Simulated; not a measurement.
# Sb2Eu2Zn2F2, r2SCAN: a self-consistent calculation at fixed positions

Program: an electronic-structure code (development build), plane waves with its own PAW datasets. The cell is a known structure type with other elements put in, then strained and with its atoms displaced. It was generated, and needn't be a real material.

## Input

Lengths are in Å, energies in eV and positions fractional. Keys for the starting density, mixing and convergence are left out.

```yaml
crystal:
  lattice:
    - [4.358735, -0.008182, 0.01482]
    - [-0.008182, 4.352061, 0.001483]
    - [0.032428, 0.003244, 9.538517]
  atoms:
    - { symbol: Sb, position: [0.998938, 0.495137, 0.316372] }
    - { symbol: Sb, position: [0.491493, 0.985134, 0.675064] }
    - { symbol: Eu, position: [0.505527, 0.996652, 0.140892] }
    - { symbol: Eu, position: [0.997086, 0.492168, 0.858427] }
    - { symbol: Zn, position: [0.007693, 0.010333, 0.499072] }
    - { symbol: Zn, position: [0.491688, 0.502022, 0.503924] }
    - { symbol: F, position: [0.517105, 0.498239, 0.999713] }
    - { symbol: F, position: [0.997794, 0.003739, 0.002755] }
kpoints:
  mp_grid: { grid: [4, 4, 2], shift: [0.5, 0.5, 0.0] }
magnetization:
  spin_polarized: false
scf:
  occupations: { method: fermi_dirac }
  lower_state_search: standard
hamiltonian:
  pseudopotentials: { kind: paw }
  xc: r2scan
basis:
  ecutwfc: 500
```

## Result

- Free energy: -38823.3028 eV per cell, -4852.9129 eV per atom (its zero depends on the PAW datasets)
- Energy extrapolated to zero smearing: -38823.1410 eV per cell
- Valence electrons: 102
- k-points at the start of the run: 16
- Spin: not polarised

Electrons near each atom are the smooth valence density's integral over a sphere (radii in Å: Sb 1.40, Eu 1.40, Zn 1.40, F 0.96). The spheres may overlap, only waves up to 11 Å⁻¹ are summed, and the values aren't ionic charges.

| Atom | Electrons |
|---|---|
| Sb 1 | 13.18 |
| Sb 2 | 13.22 |
| Eu 3 | 14.69 |
| Eu 4 | 14.69 |
| Zn 5 | 11.17 |
| Zn 6 | 11.18 |
| F 7 | 6.73 |
| F 8 | 6.73 |

Long-wave Fourier components of the smooth valence density, as its integral over the cell times exp(-iG·r), in electrons:

| h k l | d, Å | Re | Im |
|---|---|---|---|
| 0 0 1 | 9.538 | -1.52 | -0.18 |
| 0 0 2 | 4.769 | 12.7 | -1.41 |
| 1 0 0 | 4.359 | 0.07 | -0.11 |
| 0 1 0 | 4.352 | -0.06 | -0.37 |
| 1 0 1 | 3.975 | 1.27 | 0.62 |
| 0 1 1 | 3.960 | -1.02 | 0.64 |
| 0 1 -1 | 3.958 | 0.14 | -1.15 |
| 1 0 -1 | 3.954 | -0.24 | 4.07 |
| 1 0 2 | 3.228 | -1.14 | 35.1 |
| 0 1 2 | 3.216 | 2.53 | -35.3 |
| 0 1 -2 | 3.214 | -0.74 | 33.4 |
| 1 0 -2 | 3.207 | -0.54 | -35.0 |
| 0 0 3 | 3.179 | -6.10 | 1.55 |
| 1 -1 0 | 3.086 | -9.77 | 1.69 |

This state isn't known to be the ground state.
